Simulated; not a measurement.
# Zn5Eu, revPBE: a self-consistent calculation at fixed positions

Program: an electronic-structure code (development build), plane waves with its own PAW datasets. The cell is disordered. It was generated, and needn't be a real material.

## Input

Lengths are in Å, energies in eV and positions fractional. Keys for the starting density, mixing and convergence are left out.

```yaml
crystal:
  lattice:
    - [6.09878, 0.023828, -0.874161]
    - [0.123495, 4.014542, -0.755505]
    - [-0.351974, 1.423511, 4.766693]
  atoms:
    - { symbol: Zn, position: [0.470197, 0.70744, 0.754756] }
    - { symbol: Zn, position: [0.685643, 0.121031, 0.5181] }
    - { symbol: Eu, position: [0.073195, 0.989429, 0.986242] }
    - { symbol: Zn, position: [0.517955, 0.661504, 0.267342] }
    - { symbol: Zn, position: [0.279112, 0.254943, 0.511453] }
    - { symbol: Zn, position: [0.929371, 0.611411, 0.492929] }
kpoints:
  mp_grid: { grid: [3, 5, 4], shift: [0.0, 0.5, 0.5] }
magnetization:
  spin_polarized: false
scf:
  occupations: { method: fermi_dirac, width: 0.0116 }
  lower_state_search: "off"
hamiltonian:
  pseudopotentials: { kind: paw }
  xc: revpbe
basis:
  ecutwfc: 420
```

## Result

- Free energy: -25381.1320 eV per cell, -4230.1887 eV per atom (its zero depends on the PAW datasets)
- Energy extrapolated to zero smearing: -25381.1268 eV per cell
- Valence electrons: 77
- k-points at the start of the run: 30
- Spin: not polarised

Electrons near each atom are the smooth valence density's integral over a sphere (radii in Å: Zn 1.40, Eu 1.40). The spheres may overlap, only waves up to 11 Å⁻¹ are summed, and the values aren't ionic charges.

| Atom | Electrons |
|---|---|
| Zn 1 | 11.33 |
| Zn 2 | 11.47 |
| Eu 3 | 14.77 |
| Zn 4 | 11.44 |
| Zn 5 | 11.42 |
| Zn 6 | 11.32 |

Long-wave Fourier components of the smooth valence density, as its integral over the cell times exp(-iG·r), in electrons:

| h k l | d, Å | Re | Im |
|---|---|---|---|
| 1 0 0 | 6.010 | -5.03 | -3.23 |
| 0 0 1 | 4.849 | -18.5 | 2.67 |
| 1 0 -1 | 4.238 | 5.12 | -9.26 |
| 0 1 0 | 4.052 | 3.61 | 8.25 |
| 1 1 0 | 3.497 | 3.39 | -7.79 |
| 1 0 1 | 3.435 | 10.1 | -8.16 |
| 0 1 1 | 3.304 | 11.9 | 13.6 |
| 1 -1 0 | 3.238 | 12.0 | 4.62 |
| 2 0 0 | 3.005 | 13.5 | -3.00 |
| 1 -1 -1 | 2.994 | 12.6 | 4.25 |
| 0 1 -1 | 2.945 | 9.97 | 4.78 |
| 1 1 -1 | 2.867 | 21.9 | -15.3 |
| 2 0 -1 | 2.838 | 16.3 | -9.07 |
| 1 1 1 | 2.806 | 20.3 | -13.2 |

This state isn't known to be the ground state.
